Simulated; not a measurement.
# Ta2Al2O8, PBEsol: a self-consistent calculation at fixed positions

Program: an electronic-structure code (development build), plane waves with its own PAW datasets. The cell matches entry 2002498 of the Crystallography Open Database, at 1.009 times its volume per atom.

## Input

Lengths are in Å, energies in eV and positions fractional. Keys for the starting density, mixing and convergence are left out.

```yaml
crystal:
  lattice:
    - [0.0, 3.787783, 0.0]
    - [6.086433, -1.893891, 0.0]
    - [1.971132, 0.0, -6.161507]
  atoms:
    - { symbol: Ta, position: [0.1055, 0.211, 0.7673] }
    - { symbol: Ta, position: [0.8945, 0.789, 0.2327] }
    - { symbol: Al, position: [0.1996, 0.3992, 0.1824] }
    - { symbol: Al, position: [0.8004, 0.6008, 0.8176] }
    - { symbol: O, position: [0.141, 0.282, 0.474] }
    - { symbol: O, position: [0.859, 0.718, 0.526] }
    - { symbol: O, position: [0.262, 0.524, 0.86] }
    - { symbol: O, position: [0.738, 0.476, 0.14] }
    - { symbol: O, position: [0.058, 0.116, 0.134] }
    - { symbol: O, position: [0.942, 0.884, 0.866] }
    - { symbol: O, position: [0.64, 0.28, 0.8] }
    - { symbol: O, position: [0.36, 0.72, 0.2] }
kpoints:
  mp_grid: { grid: [5, 3, 3], shift: [0.0, 0.5, 0.5] }
magnetization:
  spin_polarized: false
scf:
  occupations: { method: fermi_dirac }
  lower_state_search: "off"
hamiltonian:
  pseudopotentials: { kind: paw }
  xc: pbesol
basis:
  ecutwfc: 420
```

## Result

- Free energy: -25164.2737 eV per cell, -2097.0228 eV per atom (its zero depends on the PAW datasets)
- Energy extrapolated to zero smearing: -25164.2737 eV per cell
- Valence electrons: 80
- k-points at the start of the run: 23
- Spin: not polarised

Electrons near each atom are the smooth valence density's integral over a sphere (radii in Å: Ta 1.40, Al 1.40, O 0.95). The spheres may overlap, only waves up to 11 Å⁻¹ are summed, and the values aren't ionic charges.

| Atom | Electrons |
|---|---|
| Ta 1 | 12.09 |
| Ta 2 | 12.09 |
| Al 3 | 3.75 |
| Al 4 | 3.75 |
| O 5 | 5.82 |
| O 6 | 5.82 |
| O 7 | 5.81 |
| O 8 | 5.81 |
| O 9 | 5.83 |
| O 10 | 5.83 |
| O 11 | 5.85 |
| O 12 | 5.85 |

Long-wave Fourier components of the smooth valence density, as its integral over the cell times exp(-iG·r), in electrons:

| h k l | d, Å | Re | Im |
|---|---|---|---|
| 0 0 1 | 6.162 | 10.9 | 0.00 |
| 0 1 0 | 5.797 | -5.00 | 0.00 |
| 0 1 1 | 5.061 | 18.2 | 0.00 |
| 0 1 -1 | 3.697 | -15.9 | 0.00 |
| 1 -1 0 | 3.600 | 21.1 | 0.00 |
| 1 0 0 | 3.600 | 21.1 | 0.00 |
| 1 0 1 | 3.245 | 3.19 | 0.00 |
| 1 -1 -1 | 3.245 | 3.19 | 0.00 |
| 0 1 2 | 3.147 | 1.04 | 0.00 |
| 0 0 2 | 3.081 | -14.8 | 0.00 |
| 0 2 1 | 2.998 | 10.2 | 0.00 |
| 1 -1 1 | 2.988 | -4.98 | 0.00 |
| 1 0 -1 | 2.988 | -4.98 | 0.00 |
| 0 2 0 | 2.898 | -17.6 | 0.00 |

This state isn't known to be the ground state.
